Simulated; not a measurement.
# Te4Ho4, PBE: a self-consistent calculation at fixed positions

Program: an electronic-structure code (development build), plane waves with its own PAW datasets. The cell is a crystal's, with a point defect. It was generated, and needn't be a real material.

## Input

Lengths are in Å, energies in eV and positions fractional. Keys for the starting density, mixing and convergence are left out.

```yaml
crystal:
  lattice:
    - [-3.092944, 6.281736, 3.199159]
    - [2.673771, -3.168089, 6.033589]
    - [2.917557, 3.124915, -0.14348]
  atoms:
    - { symbol: Te, position: [0.012682, 0.999367, 0.992073] }
    - { symbol: Ho, position: [0.995383, 0.489566, 0.524638] }
    - { symbol: Ho, position: [0.506726, 0.748855, 0.731229] }
    - { symbol: Ho, position: [0.495114, 0.24382, 0.21974] }
    - { symbol: Ho, position: [0.24734, 0.368439, 0.873295] }
    - { symbol: Te, position: [0.254365, 0.872605, 0.389624] }
    - { symbol: Te, position: [0.76025, 0.116535, 0.607101] }
    - { symbol: Te, position: [0.739427, 0.617018, 0.126385] }
kpoints:
  mp_grid: { grid: [3, 3, 5], shift: [0.5, 0.0, 0.0] }
magnetization:
  spin_polarized: false
scf:
  occupations: { method: fermi_dirac }
  lower_state_search: "off"
hamiltonian:
  pseudopotentials: { kind: paw }
  xc: pbe
basis:
  ecutwfc: 420
```

## Result

- Free energy: -73191.2351 eV per cell, -9148.9044 eV per atom (its zero depends on the PAW datasets)
- Energy extrapolated to zero smearing: -73189.9683 eV per cell
- Valence electrons: 148
- k-points at the start of the run: 23
- Spin: not polarised

Electrons near each atom are the smooth valence density's integral over a sphere (radii in Å: Te 1.40, Ho 1.40). The spheres may overlap, only waves up to 11 Å⁻¹ are summed, and the values aren't ionic charges.

| Atom | Electrons |
|---|---|
| Te 1 | 14.11 |
| Ho 2 | 19.07 |
| Ho 3 | 19.06 |
| Ho 4 | 19.08 |
| Ho 5 | 19.18 |
| Te 6 | 14.24 |
| Te 7 | 14.24 |
| Te 8 | 14.31 |

Long-wave Fourier components of the smooth valence density, as its integral over the cell times exp(-iG·r), in electrons:

| h k l | d, Å | Re | Im |
|---|---|---|---|
| 1 0 0 | 7.256 | -4.91 | -5.14 |
| 0 1 0 | 7.221 | -7.07 | -4.90 |
| 1 -1 0 | 5.504 | 0.64 | 4.07 |
| 1 1 0 | 4.803 | -9.14 | -1.37 |
| 1 0 1 | 4.107 | -2.22 | -0.38 |
| 0 0 1 | 4.064 | -1.82 | 6.15 |
| 1 -1 1 | 3.781 | -2.64 | -3.13 |
| 2 0 0 | 3.628 | 8.47 | -1.24 |
| 0 1 -1 | 3.619 | 8.08 | -2.84 |
| 0 2 0 | 3.610 | -3.85 | 5.07 |
| 0 1 1 | 3.470 | -6.03 | -10.3 |
| 2 -1 0 | 3.434 | -4.42 | -2.10 |
| 1 -2 0 | 3.422 | 8.52 | -0.16 |
| 1 1 1 | 3.390 | 8.17 | 1.69 |

This state isn't known to be the ground state.
